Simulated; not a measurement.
# In2ZnTe4, r2SCAN: a self-consistent calculation at fixed positions

Program: an electronic-structure code (development build), plane waves with its own PAW datasets. The cell is strained, with displaced atoms. It was generated, and needn't be a real material.

## Input

Lengths are in Å, energies in eV and positions fractional. Keys for the starting density, mixing and convergence are left out.

```yaml
crystal:
  lattice:
    - [-0.048914, 6.04084, -0.041154]
    - [6.100683, -0.048914, 0.061918]
    - [2.963986, 3.037103, -6.418966]
  atoms:
    - { symbol: In, position: [0.496945, 0.528886, 0.98582] }
    - { symbol: In, position: [0.791914, 0.268682, 0.486475] }
    - { symbol: Zn, position: [0.932947, 0.977629, 0.056223] }
    - { symbol: Te, position: [0.352687, 0.37419, 0.792999] }
    - { symbol: Te, position: [0.607032, 0.099009, 0.275415] }
    - { symbol: Te, position: [0.865688, 0.863172, 0.77309] }
    - { symbol: Te, position: [0.136512, 0.66591, 0.244333] }
kpoints:
  mp_grid: { grid: [4, 3, 3], shift: [0.0, 0.5, 0.0] }
magnetization:
  spin_polarized: false
scf:
  occupations: { method: fermi_dirac }
  lower_state_search: "off"
hamiltonian:
  pseudopotentials: { kind: paw }
  xc: r2scan
basis:
  ecutwfc: 500
```

## Result

- Free energy: -42530.3657 eV per cell, -6075.7665 eV per atom (its zero depends on the PAW datasets)
- Energy extrapolated to zero smearing: -42530.3657 eV per cell
- Valence electrons: 102
- k-points at the start of the run: 19
- Spin: not polarised

Electrons near each atom are the smooth valence density's integral over a sphere (radii in Å: In 1.40, Zn 1.40, Te 1.40). The spheres may overlap, only waves up to 11 Å⁻¹ are summed, and the values aren't ionic charges.

| Atom | Electrons |
|---|---|
| In 1 | 11.74 |
| In 2 | 11.43 |
| Zn 3 | 11.36 |
| Te 4 | 14.24 |
| Te 5 | 14.21 |
| Te 6 | 14.26 |
| Te 7 | 14.24 |

Long-wave Fourier components of the smooth valence density, as the integral over the cell of the density times exp(-iG·r), in electrons:

| h k l | d, Å | Re | Im |
|---|---|---|---|
| 0 0 1 | 6.428 | 14.2 | -4.11 |
| 0 1 0 | 5.553 | 2.12 | -2.76 |
| 1 0 1 | 5.494 | -2.28 | -11.3 |
| 0 1 1 | 5.469 | -0.22 | 5.42 |
| 1 0 0 | 5.439 | 0.83 | 11.8 |
| 1 -1 0 | 4.326 | 9.35 | 5.87 |
| 1 1 1 | 4.258 | 9.33 | 3.70 |
| 1 -1 1 | 3.628 | 29.4 | 44.2 |
| 1 1 0 | 3.557 | 21.8 | 42.2 |
| 1 -1 -1 | 3.551 | 32.6 | -37.4 |
| 1 1 2 | 3.542 | 16.9 | -44.6 |
| 0 1 -1 | 3.539 | -3.39 | 18.8 |
| 1 0 2 | 3.517 | 0.28 | 1.12 |
| 0 1 2 | 3.474 | 0.77 | -16.4 |

This state isn't known to be the ground state.
